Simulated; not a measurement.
# F6Rb2Co, r2SCAN: a self-consistent calculation at fixed positions

Program: an electronic-structure code (development build), plane waves with its own PAW datasets. The cell is a slab in vacuum. It was generated, and needn't be a real material.

## Input

Lengths are in Å, energies in eV and positions fractional. Keys for the starting density, mixing and convergence are left out.

```yaml
crystal:
  lattice:
    - [8.521261, 0.0, 0.0]
    - [0.21305, 6.143586, 0.0]
    - [0.0, 0.0, 18.99205858]
  atoms:
    - { symbol: F, position: [0.086314, 0.281918, 0.51371717] }
    - { symbol: F, position: [0.283777, 0.09482, 0.45275168] }
    - { symbol: F, position: [0.588903, 0.381863, 0.55244452] }
    - { symbol: F, position: [0.903476, 0.089491, 0.44951508] }
    - { symbol: F, position: [0.58371, 0.772282, 0.55150638] }
    - { symbol: F, position: [0.088052, 0.884859, 0.51714889] }
    - { symbol: Rb, position: [0.344467, 0.590192, 0.45324678] }
    - { symbol: Rb, position: [0.850159, 0.594106, 0.44755549] }
    - { symbol: Co, position: [0.09542, 0.098193, 0.45083513] }
kpoints:
  mp_grid: { grid: [2, 3, 1], shift: [0.5, 0.5, 0.0] }
magnetization:
  spin_polarized: true
scf:
  occupations: { method: gaussian, width: 0.023 }
hamiltonian:
  pseudopotentials: { kind: paw }
  xc: r2scan
efield:
  axis: 3
  dipole_correction: true
basis:
  ecutwfc: 500
```

## Result

- Free energy: -16542.9652 eV per cell, -1838.1072 eV per atom (its zero depends on the PAW datasets)
- Energy extrapolated to zero smearing: -16542.9652 eV per cell
- Valence electrons: 77
- k-points at the start of the run: 3
- Spin: collinear
- Total spin moment of the cell: about 5.0 μB

Electrons near each atom are the smooth valence density's integral over a sphere (radii in Å: F 0.96, Rb 1.40, Co 1.39). The spheres may overlap, only waves up to 11 Å⁻¹ are summed, and the values aren't ionic charges. The spin moments are the program's own, from other spheres that don't overlap.

| Atom | Electrons | Spin moment, μB |
|---|---|---|
| F 1 | 6.82 | 0.25 |
| F 2 | 6.85 | 0.18 |
| F 3 | 6.47 | 0.53 |
| F 4 | 6.83 | 0.17 |
| F 5 | 6.48 | 0.49 |
| F 6 | 6.70 | 0.24 |
| Rb 7 | 7.43 | 0.00 |
| Rb 8 | 7.43 | 0.00 |
| Co 9 | 19.60 | 2.51 |

Long-wave Fourier components of the smooth valence density, as its integral over the cell times exp(-iG·r), in electrons:

| h k l | d, Å | Re | Im |
|---|---|---|---|
| 0 0 1 | 18.992 | -73.1 | -8.34 |
| 0 0 2 | 9.496 | 62.2 | 15.1 |
| 1 0 0 | 8.516 | 17.5 | -11.9 |
| 1 0 1 | 7.771 | -21.9 | 3.50 |
| 1 0 -1 | 7.771 | -12.1 | 20.0 |
| 1 0 2 | 6.340 | 24.8 | 3.99 |
| 1 0 -2 | 6.340 | 6.56 | -26.2 |
| 0 0 3 | 6.331 | -46.4 | -19.3 |
| 0 1 0 | 6.144 | 11.7 | -8.53 |
| 0 1 1 | 5.845 | -14.5 | 3.70 |
| 0 1 -1 | 5.845 | -8.22 | 12.8 |
| 0 1 2 | 5.158 | 16.3 | 1.19 |
| 0 1 -2 | 5.158 | 4.33 | -15.9 |
| 1 0 3 | 5.081 | -25.7 | -9.47 |

This state isn't known to be the ground state.
